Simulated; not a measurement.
# Ba2Ti2O6, r2SCAN: a self-consistent calculation at fixed positions

Program: an electronic-structure code (development build), plane waves with its own PAW datasets. The cell matches entry 2100862 of the Crystallography Open Database, at 0.961 times its volume per atom.

## Input

Lengths are in Å, energies in eV and positions fractional. Keys for the starting density, mixing and convergence are left out.

```yaml
crystal:
  lattice:
    - [7.9069839, 0.0, 0.0]
    - [0.0, 3.95349195, 0.0]
    - [0.0, 0.0, 3.95349195]
  atoms:
    - { symbol: Ba, position: [0.25, 0.5, 0.5] }
    - { symbol: Ba, position: [0.75, 0.5, 0.5] }
    - { symbol: Ti, position: [0.0, 0.0, 0.0] }
    - { symbol: Ti, position: [0.5, 0.0, 0.0] }
    - { symbol: O, position: [0.25, 0.0, 0.0] }
    - { symbol: O, position: [0.75, 0.0, 0.0] }
    - { symbol: O, position: [0.0, 0.5, 0.0] }
    - { symbol: O, position: [0.5, 0.5, 0.0] }
    - { symbol: O, position: [0.0, 0.0, 0.5] }
    - { symbol: O, position: [0.5, 0.0, 0.5] }
kpoints:
  mp_grid: { grid: [3, 5, 5], shift: [0.0, 0.0, 0.0] }
magnetization:
  spin_polarized: false
scf:
  occupations: { method: methfessel_paxton, width: 0.0141 }
hamiltonian:
  pseudopotentials: { kind: paw }
  xc: r2scan
basis:
  ecutwfc: 500
```

## Result

- Free energy: -20367.5144 eV per cell, -2036.7514 eV per atom (its zero depends on the PAW datasets)
- Energy extrapolated to zero smearing: -20367.5144 eV per cell
- Valence electrons: 80
- k-points at the start of the run: 12
- Spin: not polarised

Electrons near each atom are the smooth valence density's integral over a sphere (radii in Å: Ba 1.40, Ti 1.40, O 0.95). The spheres may overlap, only waves up to 11 Å⁻¹ are summed, and the values aren't ionic charges.

| Atom | Electrons |
|---|---|
| Ba 1 | 7.47 |
| Ba 2 | 7.47 |
| Ti 3 | 11.83 |
| Ti 4 | 11.83 |
| O 5 | 5.77 |
| O 6 | 5.77 |
| O 7 | 5.77 |
| O 8 | 5.77 |
| O 9 | 5.77 |
| O 10 | 5.77 |

Long-wave Fourier components of the smooth valence density, as its integral over the cell times exp(-iG·r), in electrons:

| h k l | d, Å | Re | Im |
|---|---|---|---|
| 0 0 1 | 3.954 | 17.0 | 0.00 |
| 0 1 0 | 3.954 | 17.0 | 0.00 |
| 2 0 0 | 3.954 | 17.0 | 0.00 |
| 0 1 1 | 2.796 | 10.7 | 0.00 |
| 0 1 -1 | 2.796 | 10.7 | 0.00 |
| 2 0 1 | 2.796 | 10.7 | 0.00 |
| 2 0 -1 | 2.796 | 10.7 | 0.00 |
| 2 1 0 | 2.796 | 10.7 | 0.00 |
| 2 -1 0 | 2.796 | 10.7 | 0.00 |
| 2 1 1 | 2.283 | -14.0 | 0.00 |
| 2 1 -1 | 2.283 | -14.0 | 0.00 |
| 2 -1 1 | 2.283 | -14.0 | 0.00 |
| 2 -1 -1 | 2.283 | -14.0 | 0.00 |
| 0 0 2 | 1.977 | 29.2 | 0.00 |

This state isn't known to be the ground state.
